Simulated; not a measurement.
# CoTiF6, a composed functional +U: a self-consistent calculation at fixed positions

Program: an electronic-structure code (development build), plane waves with its own PAW datasets. The cell is a known structure type with other elements put in, at an estimated volume. It was generated, and needn't be a real material.

## Input

Lengths are in Å, energies in eV and positions fractional. Keys for the starting density, mixing and convergence are left out.

```yaml
crystal:
  lattice:
    - [0.0, 5.43491376, 0.0]
    - [5.43491376, 0.0, 0.0]
    - [2.71745688, 2.71745688, -4.14617923]
  atoms:
    - { symbol: Co, position: [0.0, 0.0, 0.0] }
    - { symbol: Ti, position: [0.5, 0.5, 0.0] }
    - { symbol: F, position: [0.244, 0.244, 0.0] }
    - { symbol: F, position: [0.244, 0.756, 0.0] }
    - { symbol: F, position: [0.756, 0.756, 0.0] }
    - { symbol: F, position: [0.756, 0.244, 0.0] }
    - { symbol: F, position: [0.216, 0.216, 0.568] }
    - { symbol: F, position: [0.784, 0.784, 0.432] }
kpoints:
  mp_grid: { grid: [4, 4, 4], shift: [0.0, 0.0, 0.5] }
magnetization:
  spin_polarized: false
scf:
  occupations: { method: fermi_dirac }
  lower_state_search: "off"
hamiltonian:
  pseudopotentials: { kind: paw }
  xc:
    exchange: { pbe: { weight: 1.0, kappa: 1.205, mu: 0.2007 } }
    correlation: pbe
  hubbard:
    projectors: atomic
    sites:
      - { species: Co, l: d, u: 4.37, j: 0.8 }
      - { species: Ti, l: d, u: 4.22, j: 0.41 }
basis:
  ecutwfc: 420
```

## Result

- Free energy: -12462.4452 eV per cell, -1557.8056 eV per atom (its zero depends on the PAW datasets)
- Energy extrapolated to zero smearing: -12462.3953 eV per cell
- Valence electrons: 71
- k-points at the start of the run: 11
- Spin: not polarised

Electrons near each atom are the smooth valence density's integral over a sphere (radii in Å: Co 1.39, Ti 1.40, F 0.96). The spheres may overlap, only waves up to 11 Å⁻¹ are summed, and the values aren't ionic charges.

| Atom | Electrons |
|---|---|
| Co 1 | 18.09 |
| Ti 2 | 10.86 |
| F 3 | 6.74 |
| F 4 | 6.74 |
| F 5 | 6.74 |
| F 6 | 6.74 |
| F 7 | 6.73 |
| F 8 | 6.73 |

Eigenvalues of the Hubbard occupation matrices (for one spin):

- Co 1 3d: 0.39 0.42 0.99 0.99 0.99
- Ti 2 3d: 0.15 0.15 0.22 0.40 0.48

Long-wave Fourier components of the smooth valence density, as its integral over the cell times exp(-iG·r), in electrons:

| h k l | d, Å | Re | Im |
|---|---|---|---|
| 0 1 0 | 4.546 | 9.15 | 0.00 |
| 0 1 1 | 4.546 | 9.15 | 0.00 |
| 1 0 0 | 4.546 | 9.15 | 0.00 |
| 1 0 1 | 4.546 | 9.15 | 0.00 |
| 0 0 1 | 4.146 | 35.8 | 0.00 |
| 1 1 1 | 3.843 | 34.0 | 0.00 |
| 1 -1 0 | 3.843 | 34.0 | 0.00 |
| 1 1 0 | 2.818 | 9.04 | 0.00 |
| 1 1 2 | 2.818 | 9.04 | 0.00 |
| 1 -1 1 | 2.818 | 9.04 | 0.00 |
| 1 -1 -1 | 2.818 | 9.04 | 0.00 |
| 0 2 1 | 2.717 | 8.00 | 0.00 |
| 2 0 1 | 2.717 | 8.00 | 0.00 |
| 0 1 2 | 2.464 | -0.05 | 0.00 |

This state isn't known to be the ground state.
